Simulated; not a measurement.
# Be8Fe4, PBE: a self-consistent calculation at fixed positions

Program: an electronic-structure code (development build), plane waves with its own PAW datasets. The cell is strained, with displaced atoms. It was generated, and needn't be a real material.

## Input

Lengths are in Å, energies in eV and positions fractional. Keys for the starting density, mixing and convergence are left out.

```yaml
crystal:
  lattice:
    - [4.201867, 0.026393, -0.026361]
    - [-2.078077, 3.650926, 0.021559]
    - [-0.042891, 0.015741, 6.889302]
  atoms:
    - { symbol: Be, position: [0.819205, 0.681692, 0.239925] }
    - { symbol: Be, position: [0.183713, 0.845847, 0.761279] }
    - { symbol: Be, position: [0.327618, 0.165558, 0.258896] }
    - { symbol: Be, position: [0.152317, 0.332185, 0.748973] }
    - { symbol: Be, position: [0.83665, 0.171031, 0.248768] }
    - { symbol: Be, position: [0.652966, 0.823221, 0.764013] }
    - { symbol: Be, position: [0.006204, 0.009085, 0.000675] }
    - { symbol: Be, position: [0.987135, 0.995839, 0.505397] }
    - { symbol: Fe, position: [0.3538, 0.657729, 0.053694] }
    - { symbol: Fe, position: [0.670631, 0.340292, 0.571824] }
    - { symbol: Fe, position: [0.334156, 0.66543, 0.450364] }
    - { symbol: Fe, position: [0.682662, 0.350789, 0.942322] }
kpoints:
  mp_grid: { grid: [5, 5, 3], shift: [0.0, 0.5, 0.0] }
magnetization:
  spin_polarized: false
scf:
  occupations: { method: fermi_dirac }
  lower_state_search: "off"
hamiltonian:
  pseudopotentials: { kind: paw }
  xc: pbe
basis:
  ecutwfc: 420
```

## Result

- Free energy: -18665.9184 eV per cell, -1555.4932 eV per atom (its zero depends on the PAW datasets)
- Energy extrapolated to zero smearing: -18665.6881 eV per cell
- Valence electrons: 80
- k-points at the start of the run: 38
- Spin: not polarised

Electrons near each atom are the smooth valence density's integral over a sphere (radii in Å: Be 1.31, Fe 1.40). The spheres may overlap, only waves up to 11 Å⁻¹ are summed, and the values aren't ionic charges.

| Atom | Electrons |
|---|---|
| Be 1 | 2.55 |
| Be 2 | 2.59 |
| Be 3 | 2.49 |
| Be 4 | 2.62 |
| Be 5 | 2.52 |
| Be 6 | 2.64 |
| Be 7 | 2.62 |
| Be 8 | 2.50 |
| Fe 9 | 16.01 |
| Fe 10 | 15.93 |
| Fe 11 | 15.90 |
| Fe 12 | 16.02 |

Long-wave Fourier components of the smooth valence density, as its integral over the cell times exp(-iG·r), in electrons:

| h k l | d, Å | Re | Im |
|---|---|---|---|
| 0 0 1 | 6.889 | 0.69 | 2.33 |
| 1 0 0 | 3.665 | -22.6 | 1.68 |
| 0 1 0 | 3.664 | -24.7 | 0.63 |
| 1 -1 0 | 3.625 | -19.7 | 1.17 |
| 0 0 2 | 3.444 | 33.0 | -1.83 |
| 1 0 -1 | 3.247 | 12.8 | 1.64 |
| 0 1 1 | 3.241 | 11.7 | -1.49 |
| 0 1 -1 | 3.228 | -14.2 | 1.14 |
| 1 -1 -1 | 3.226 | -12.3 | 2.11 |
| 1 0 1 | 3.224 | -13.8 | 1.60 |
| 1 -1 1 | 3.191 | 15.3 | -1.33 |
| 1 0 -2 | 2.521 | -15.8 | -2.75 |
| 0 1 2 | 2.515 | -17.3 | 3.15 |
| 1 -1 -2 | 2.514 | -12.9 | 2.79 |

This state isn't known to be the ground state.
